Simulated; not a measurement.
# O4CeP, r2SCAN: a self-consistent calculation at fixed positions

Program: an electronic-structure code (development build), plane waves with its own PAW datasets. The system is an isolated atom, molecule or cluster in a periodic box.

## Input

Lengths are in Å, energies in eV and positions fractional. Keys for the starting density, mixing and convergence are left out.

```yaml
crystal:
  lattice:
    - [12.300561, 0.0, 0.0]
    - [0.0, 13.931797, 0.0]
    - [0.0, 0.0, 13.902272]
  atoms:
    - { symbol: O, position: [0.500699668, 0.556805342, 0.536981058] }
    - { symbol: Ce, position: [0.448555099, 0.413312813, 0.495570023] }
    - { symbol: P, position: [0.506019955, 0.651558922, 0.583281378] }
    - { symbol: O, position: [0.605350506, 0.348441078, 0.534187784] }
    - { symbol: O, position: [0.497862826, 0.436872986, 0.349181067] }
    - { symbol: O, position: [0.394649494, 0.388536821, 0.650818933] }
kpoints:
  mp_grid: { grid: [1, 1, 1], shift: [0.0, 0.0, 0.0] }
magnetization:
  spin_polarized: false
scf:
  occupations: { method: fermi_dirac }
  lower_state_search: standard
hamiltonian:
  pseudopotentials: { kind: paw }
  xc: r2scan
basis:
  ecutwfc: 500
```

## Result

- Free energy: -9614.3983 eV per cell, -1602.3997 eV per atom (its zero depends on the PAW datasets)
- Energy extrapolated to zero smearing: -9614.1697 eV per cell
- Valence electrons: 41
- k-points at the start of the run: 1
- Spin: not polarised

Electrons near each atom are the smooth valence density's integral over a sphere (radii in Å: O 0.95, Ce 1.40, P 1.39). The spheres may overlap, only waves up to 11 Å⁻¹ are summed, and the values aren't ionic charges.

| Atom | Electrons |
|---|---|
| O 1 | 5.90 |
| Ce 2 | 9.49 |
| P 3 | 5.49 |
| O 4 | 5.37 |
| O 5 | 5.42 |
| O 6 | 5.35 |

Long-wave Fourier components of the smooth valence density, as its integral over the cell times exp(-iG·r), in electrons:

| h k l | d, Å | Re | Im |
|---|---|---|---|
| 0 1 0 | 13.932 | -31.5 | -11.4 |
| 0 0 1 | 13.902 | -33.6 | 4.65 |
| 1 0 0 | 12.301 | -36.4 | -3.13 |
| 0 1 1 | 9.841 | 25.8 | 6.66 |
| 0 1 -1 | 9.841 | 25.6 | 11.1 |
| 1 1 0 | 9.221 | 27.2 | 12.3 |
| 1 -1 0 | 9.221 | 29.4 | -5.62 |
| 1 0 1 | 9.212 | 32.0 | -1.65 |
| 1 0 -1 | 9.212 | 27.8 | 4.56 |
| 1 1 1 | 7.684 | -24.0 | -9.07 |
| 1 1 -1 | 7.684 | -22.1 | -8.74 |
| 1 -1 1 | 7.684 | -25.6 | 7.33 |
| 1 -1 -1 | 7.684 | -20.7 | 2.36 |
| 0 2 0 | 6.966 | 10.7 | 16.7 |

This state isn't known to be the ground state.
